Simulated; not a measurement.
# SiF4, a composed functional: a self-consistent calculation at fixed positions

Program: an electronic-structure code (development build), plane waves with its own PAW datasets. The cell is a known structure type with other elements put in, then strained and with its atoms displaced. It was generated, and needn't be a real material.

## Input

Lengths are in Å, energies in eV and positions fractional. Keys for the starting density, mixing and convergence are left out.

```yaml
crystal:
  lattice:
    - [-2.720127, 2.686408, 2.664632]
    - [2.671528, -2.731388, 2.661014]
    - [2.757939, 2.769201, -2.709613]
  atoms:
    - { symbol: Si, position: [0.991764, 0.968953, 0.947705] }
    - { symbol: F, position: [0.339261, 0.355056, 0.344219] }
    - { symbol: F, position: [0.610768, 0.968817, 0.02157] }
    - { symbol: F, position: [0.98692, 0.99632, 0.644623] }
    - { symbol: F, position: [0.99311, 0.641846, 0.000614] }
kpoints:
  mp_grid: { grid: [5, 5, 5], shift: [0.5, 0.5, 0.0] }
magnetization:
  spin_polarized: false
scf:
  occupations: { method: fermi_dirac }
  lower_state_search: "off"
hamiltonian:
  pseudopotentials: { kind: paw }
  xc: { exchange: r2scan, correlation: pbesol }
basis:
  ecutwfc: 500
```

## Result

- Free energy: -3889.5502 eV per cell, -777.9100 eV per atom (its zero depends on the PAW datasets)
- Energy extrapolated to zero smearing: -3889.5502 eV per cell
- Valence electrons: 32
- k-points at the start of the run: 63
- Spin: not polarised

Electrons near each atom are the smooth valence density's integral over a sphere (radii in Å: Si 1.40, F 0.96). The spheres may overlap, only waves up to 11 Å⁻¹ are summed, and the values aren't ionic charges.

| Atom | Electrons |
|---|---|
| Si 1 | 6.53 |
| F 2 | 6.74 |
| F 3 | 6.69 |
| F 4 | 6.88 |
| F 5 | 6.80 |

Long-wave Fourier components of the smooth valence density, as its integral over the cell times exp(-iG·r), in electrons:

| h k l | d, Å | Re | Im |
|---|---|---|---|
| 0 0 1 | 3.874 | 6.31 | -0.74 |
| 0 1 -1 | 3.842 | 5.73 | 1.27 |
| 1 0 -1 | 3.836 | 4.92 | -1.67 |
| 1 -1 0 | 3.822 | 5.96 | 0.65 |
| 1 0 0 | 3.779 | 5.43 | -0.42 |
| 0 1 0 | 3.768 | 5.72 | 1.47 |
| 1 -1 1 | 2.727 | -11.0 | -0.32 |
| 1 -1 -1 | 2.714 | -12.5 | -1.13 |
| 1 1 -1 | 2.662 | -13.3 | -2.86 |
| 0 1 -2 | 2.246 | -2.14 | 13.7 |
| 1 0 -2 | 2.241 | -3.52 | 9.91 |
| 1 1 -2 | 2.220 | -4.28 | 8.37 |
| 1 -2 1 | 2.212 | -0.93 | 12.7 |
| 2 -1 -1 | 2.208 | 0.44 | -11.6 |

This state isn't known to be the ground state.
